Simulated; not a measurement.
# Fe2O4Au2, r2SCAN +U: a self-consistent calculation at fixed positions

Program: an electronic-structure code (development build), plane waves with its own PAW datasets. The cell is a known structure type with other elements put in, then strained and with its atoms displaced. It was generated, and needn't be a real material.

## Input

Lengths are in Å, energies in eV and positions fractional. Keys for the starting density, mixing and convergence are left out.

```yaml
crystal:
  lattice:
    - [1.486818, 2.505287, 0.021617]
    - [-1.526243, 2.528049, 0.03081]
    - [-0.037497, 0.123455, 12.694097]
  atoms:
    - { symbol: Fe, position: [0.003805, 0.932052, 0.005943] }
    - { symbol: Fe, position: [0.053966, 0.029659, 0.490243] }
    - { symbol: O, position: [0.270311, 0.40001, 0.076831] }
    - { symbol: O, position: [0.663952, 0.701465, 0.571315] }
    - { symbol: O, position: [0.292431, 0.354052, 0.420102] }
    - { symbol: O, position: [0.663542, 0.671385, 0.916469] }
    - { symbol: Au, position: [0.381554, 0.292926, 0.239936] }
    - { symbol: Au, position: [0.682731, 0.658698, 0.75508] }
kpoints:
  mp_grid: { grid: [7, 7, 2], shift: [0.0, 0.5, 0.0] }
magnetization:
  spin_polarized: true
scf:
  occupations: { method: fermi_dirac, width: 0.0963 }
hamiltonian:
  pseudopotentials: { kind: paw }
  xc: r2scan
  hubbard:
    projectors: all-electron-ortho-atomic
    sites: [{ species: Fe, l: d, u_eff: 2.07 }]
basis:
  ecutwfc: 500
```

## Result

- Free energy: -37566.8741 eV per cell, -4695.8593 eV per atom (its zero depends on the PAW datasets)
- Energy extrapolated to zero smearing: -37566.8594 eV per cell
- Valence electrons: 94
- k-points at the start of the run: 50
- Spin: collinear
- Total spin moment of the cell: about 0.0 μB

Electrons near each atom are the smooth valence density's integral over a sphere (radii in Å: Fe 1.40, O 0.95, Au 1.40). The spheres may overlap, only waves up to 11 Å⁻¹ are summed, and the values aren't ionic charges. The spin moments are the program's own, from other spheres that don't overlap.

| Atom | Electrons | Spin moment, μB |
|---|---|---|
| Fe 1 | 16.62 | -3.46 |
| Fe 2 | 16.70 | 3.54 |
| O 3 | 5.93 | -0.25 |
| O 4 | 5.73 | 0.28 |
| O 5 | 5.87 | 0.25 |
| O 6 | 5.76 | -0.29 |
| Au 7 | 17.81 | 0.00 |
| Au 8 | 17.80 | -0.02 |

Long-wave Fourier components of the smooth valence density, as its integral over the cell times exp(-iG·r), in electrons:

| h k l | d, Å | Re | Im |
|---|---|---|---|
| 0 0 1 | 12.692 | 1.59 | -1.55 |
| 0 0 2 | 6.346 | 7.77 | 0.25 |
| 0 0 3 | 4.231 | -4.92 | -4.03 |
| 0 0 4 | 3.173 | 39.8 | 1.95 |
| 0 1 0 | 2.603 | 2.34 | 2.91 |
| 1 0 0 | 2.568 | 2.65 | -2.32 |
| 0 1 1 | 2.557 | -26.2 | 3.59 |
| 0 1 -1 | 2.542 | 21.3 | 8.49 |
| 0 0 5 | 2.538 | 4.36 | -4.45 |
| 1 0 1 | 2.519 | -21.9 | 3.74 |
| 1 1 0 | 2.516 | -0.72 | -0.30 |
| 1 0 -1 | 2.514 | 23.0 | 1.66 |
| 1 1 1 | 2.478 | 23.5 | 7.42 |
| 1 1 -1 | 2.459 | -21.0 | 10.9 |

This state isn't known to be the ground state.
